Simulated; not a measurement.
# Sb4La8, PBE: a self-consistent calculation at fixed positions

Program: an electronic-structure code (development build), plane waves with its own PAW datasets. The cell is strained, with displaced atoms. It was generated, and needn't be a real material.

## Input

Lengths are in Å, energies in eV and positions fractional. Keys for the starting density, mixing and convergence are left out.

```yaml
crystal:
  lattice:
    - [0.078611, 9.336805, 0.012658]
    - [4.672329, 0.039305, 0.03439]
    - [2.249285, -2.326921, -9.042512]
  atoms:
    - { symbol: Sb, position: [0.935951, 0.136283, 0.729362] }
    - { symbol: Sb, position: [0.432265, 0.136278, 0.721342] }
    - { symbol: Sb, position: [0.56563, 0.864593, 0.276473] }
    - { symbol: Sb, position: [0.075618, 0.84564, 0.275953] }
    - { symbol: La, position: [0.247186, 0.998918, 0.011321] }
    - { symbol: La, position: [0.75376, 0.002218, 0.997981] }
    - { symbol: La, position: [0.996597, 0.503274, 0.00689] }
    - { symbol: La, position: [0.49538, 0.49056, 0.003024] }
    - { symbol: La, position: [0.830081, 0.318598, 0.352933] }
    - { symbol: La, position: [0.342274, 0.320671, 0.357121] }
    - { symbol: La, position: [0.644669, 0.70504, 0.627226] }
    - { symbol: La, position: [0.158898, 0.704628, 0.639924] }
kpoints:
  mp_grid: { grid: [2, 4, 2], shift: [0.0, 0.0, 0.5] }
magnetization:
  spin_polarized: false
scf:
  occupations: { method: fermi_dirac }
  lower_state_search: "off"
hamiltonian:
  pseudopotentials: { kind: paw }
  xc: pbe
basis:
  ecutwfc: 420
```

## Result

- Free energy: -75949.5163 eV per cell, -6329.1264 eV per atom (its zero depends on the PAW datasets)
- Energy extrapolated to zero smearing: -75949.2351 eV per cell
- Valence electrons: 148
- k-points at the start of the run: 8
- Spin: not polarised

Electrons near each atom are the smooth valence density's integral over a sphere (radii in Å: Sb 1.40, La 1.40). The spheres may overlap, only waves up to 11 Å⁻¹ are summed, and the values aren't ionic charges.

| Atom | Electrons |
|---|---|
| Sb 1 | 13.19 |
| Sb 2 | 13.22 |
| Sb 3 | 13.25 |
| Sb 4 | 13.23 |
| La 5 | 8.36 |
| La 6 | 8.35 |
| La 7 | 8.37 |
| La 8 | 8.34 |
| La 9 | 8.16 |
| La 10 | 8.19 |
| La 11 | 8.17 |
| La 12 | 8.16 |

Long-wave Fourier components of the smooth valence density, as its integral over the cell times exp(-iG·r), in electrons:

| h k l | d, Å | Re | Im |
|---|---|---|---|
| 0 0 1 | 9.056 | 5.09 | -2.04 |
| 1 0 0 | 9.035 | -1.18 | -1.30 |
| 1 0 -1 | 7.395 | 2.45 | -0.34 |
| 1 0 1 | 5.716 | 1.93 | 0.70 |
| 0 1 0 | 4.540 | 20.1 | 1.18 |
| 1 0 -2 | 4.531 | 1.38 | 0.73 |
| 0 0 2 | 4.528 | -22.0 | -1.52 |
| 2 0 -1 | 4.523 | 17.9 | -0.48 |
| 2 0 0 | 4.517 | 19.7 | -0.90 |
| 0 1 1 | 4.507 | 17.5 | 1.00 |
| 1 1 0 | 4.185 | 0.86 | 0.88 |
| 1 -1 -1 | 4.117 | 1.85 | -2.14 |
| 1 1 1 | 3.954 | 1.17 | 0.93 |
| 1 -1 0 | 3.939 | -1.77 | -0.81 |

This state isn't known to be the ground state.
